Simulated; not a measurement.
# Si2W2O7Cl, PBE: a self-consistent calculation at fixed positions

Program: an electronic-structure code (development build), plane waves with its own PAW datasets. The cell is a crystal's, with a point defect. It was generated, and needn't be a real material.

## Input

Lengths are in Å, energies in eV and positions fractional. Keys for the starting density, mixing and convergence are left out.

```yaml
crystal:
  lattice:
    - [4.82343, 3.18318, -0.034402]
    - [4.781586, -3.116662, -0.024188]
    - [0.221488, 0.009454, -4.93586]
  atoms:
    - { symbol: Si, position: [0.252102, 0.266407, 0.505581] }
    - { symbol: Si, position: [0.741257, 0.749009, 0.486282] }
    - { symbol: W, position: [0.765509, 0.224778, 0.012288] }
    - { symbol: W, position: [0.229982, 0.776502, 0.99997] }
    - { symbol: O, position: [0.396787, 0.904186, 0.699231] }
    - { symbol: O, position: [0.101056, 0.60584, 0.291156] }
    - { symbol: O, position: [0.612379, 0.086016, 0.297883] }
    - { symbol: O, position: [0.902212, 0.398062, 0.704455] }
    - { symbol: O, position: [0.112301, 0.119367, 0.231904] }
    - { symbol: O, position: [0.882809, 0.896378, 0.78622] }
    - { symbol: O, position: [0.40412, 0.397816, 0.797645] }
    - { symbol: Cl, position: [0.598977, 0.583587, 0.192528] }
kpoints:
  mp_grid: { grid: [4, 4, 4], shift: [0.0, 0.0, 0.0] }
magnetization:
  spin_polarized: false
scf:
  occupations: { method: fermi_dirac }
  lower_state_search: "off"
hamiltonian:
  pseudopotentials: { kind: paw }
  xc: pbe
basis:
  ecutwfc: 420
```

## Result

- Free energy: -27090.8855 eV per cell, -2257.5738 eV per atom (its zero depends on the PAW datasets)
- Energy extrapolated to zero smearing: -27090.7918 eV per cell
- Valence electrons: 85
- k-points at the start of the run: 36
- Spin: not polarised

Electrons near each atom are the smooth valence density's integral over a sphere (radii in Å: Si 1.40, W 1.40, O 0.95, Cl 1.28). The spheres may overlap, only waves up to 11 Å⁻¹ are summed, and the values aren't ionic charges.

| Atom | Electrons |
|---|---|
| Si 1 | 3.42 |
| Si 2 | 3.63 |
| W 3 | 12.85 |
| W 4 | 12.66 |
| O 5 | 5.65 |
| O 6 | 5.67 |
| O 7 | 5.71 |
| O 8 | 5.63 |
| O 9 | 5.64 |
| O 10 | 5.65 |
| O 11 | 5.60 |
| Cl 12 | 6.88 |

Long-wave Fourier components of the smooth valence density, as its integral over the cell times exp(-iG·r), in electrons:

| h k l | d, Å | Re | Im |
|---|---|---|---|
| 1 0 0 | 5.298 | 1.92 | 0.42 |
| 0 1 0 | 5.233 | 3.00 | -0.57 |
| 0 0 1 | 4.934 | 15.8 | -0.83 |
| 1 1 0 | 4.796 | 15.5 | 0.64 |
| 1 0 1 | 3.668 | 0.81 | -0.58 |
| 0 1 1 | 3.636 | 0.13 | -0.29 |
| 1 0 -1 | 3.557 | 1.25 | 1.32 |
| 0 1 -1 | 3.546 | 2.49 | 0.50 |
| 1 1 1 | 3.530 | 22.6 | 0.24 |
| 1 1 -1 | 3.355 | 20.9 | 1.39 |
| 1 -1 0 | 3.150 | -13.3 | 0.44 |
| 2 1 0 | 2.867 | -2.01 | -0.84 |
| 1 2 0 | 2.836 | -0.60 | -0.32 |
| 1 -1 1 | 2.659 | -4.35 | 1.15 |

This state isn't known to be the ground state.
